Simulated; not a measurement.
# TeAgCr2S4, PBE: a self-consistent calculation at fixed positions

Program: an electronic-structure code (development build), plane waves with its own PAW datasets. The cell is a crystal's, with a point defect. It was generated, and needn't be a real material.

## Input

Lengths are in Å, energies in eV and positions fractional. Keys for the starting density, mixing and convergence are left out.

```yaml
crystal:
  lattice:
    - [5.681076, 3.231539, 0.022249]
    - [-1.840835, 3.139988, -0.014479]
    - [1.929513, 1.065245, 7.154017]
  atoms:
    - { symbol: Te, position: [0.350396, 0.561855, 0.454205] }
    - { symbol: Ag, position: [0.837381, 0.987322, 0.47417] }
    - { symbol: Cr, position: [0.97403, 0.987333, 0.006495] }
    - { symbol: Cr, position: [0.515075, 0.426591, 0.950236] }
    - { symbol: S, position: [0.226431, 0.468696, 0.829316] }
    - { symbol: S, position: [0.745657, 0.064187, 0.829104] }
    - { symbol: S, position: [0.291657, 0.993896, 0.251769] }
    - { symbol: S, position: [0.783953, 0.610553, 0.22016] }
kpoints:
  mp_grid: { grid: [3, 5, 3], shift: [0.0, 0.5, 0.0] }
magnetization:
  spin_polarized: true
  magnetic_field: -303.35
scf:
  occupations: { method: fermi_dirac }
hamiltonian:
  pseudopotentials: { kind: paw }
  xc: pbe
basis:
  ecutwfc: 420
```

## Result

- Free energy: -24933.6249 eV per cell, -3116.7031 eV per atom (its zero depends on the PAW datasets)
- Energy extrapolated to zero smearing: -24933.5462 eV per cell
- Valence electrons: 87
- k-points at the start of the run: 23
- Spin: collinear
- Total spin moment of the cell: about -6.4 μB

Electrons near each atom are the smooth valence density's integral over a sphere (radii in Å: Te 1.40, Ag 1.40, Cr 1.40, S 1.32). The spheres may overlap, only waves up to 11 Å⁻¹ are summed, and the values aren't ionic charges. The spin moments are the program's own, from other spheres that don't overlap.

| Atom | Electrons | Spin moment, μB |
|---|---|---|
| Te 1 | 14.09 | 0.03 |
| Ag 2 | 17.95 | 0.00 |
| Cr 3 | 13.29 | -2.71 |
| Cr 4 | 13.41 | -2.65 |
| S 5 | 5.35 | 0.09 |
| S 6 | 5.63 | 0.07 |
| S 7 | 5.38 | 0.02 |
| S 8 | 5.42 | 0.06 |

Long-wave Fourier components of the smooth valence density, as its integral over the cell times exp(-iG·r), in electrons:

| h k l | d, Å | Re | Im |
|---|---|---|---|
| 0 0 1 | 7.146 | -0.05 | -4.59 |
| 1 0 0 | 6.239 | 1.09 | 6.83 |
| 1 0 1 | 5.597 | -1.14 | -2.41 |
| 1 0 -1 | 4.130 | 0.42 | 2.47 |
| 0 1 0 | 3.639 | 5.78 | 1.73 |
| 1 0 2 | 3.596 | 5.22 | -1.13 |
| 0 0 2 | 3.573 | 30.8 | 20.1 |
| 0 1 -1 | 3.253 | -9.58 | -5.03 |
| 2 0 1 | 3.234 | 32.8 | -15.0 |
| 0 1 1 | 3.233 | 2.79 | -12.0 |
| 1 -1 0 | 3.158 | 27.2 | 15.9 |
| 1 1 0 | 3.130 | 29.5 | 23.3 |
| 2 0 0 | 3.120 | -0.72 | 23.5 |
| 1 -1 1 | 3.073 | 3.53 | -22.2 |

This state isn't known to be the ground state.
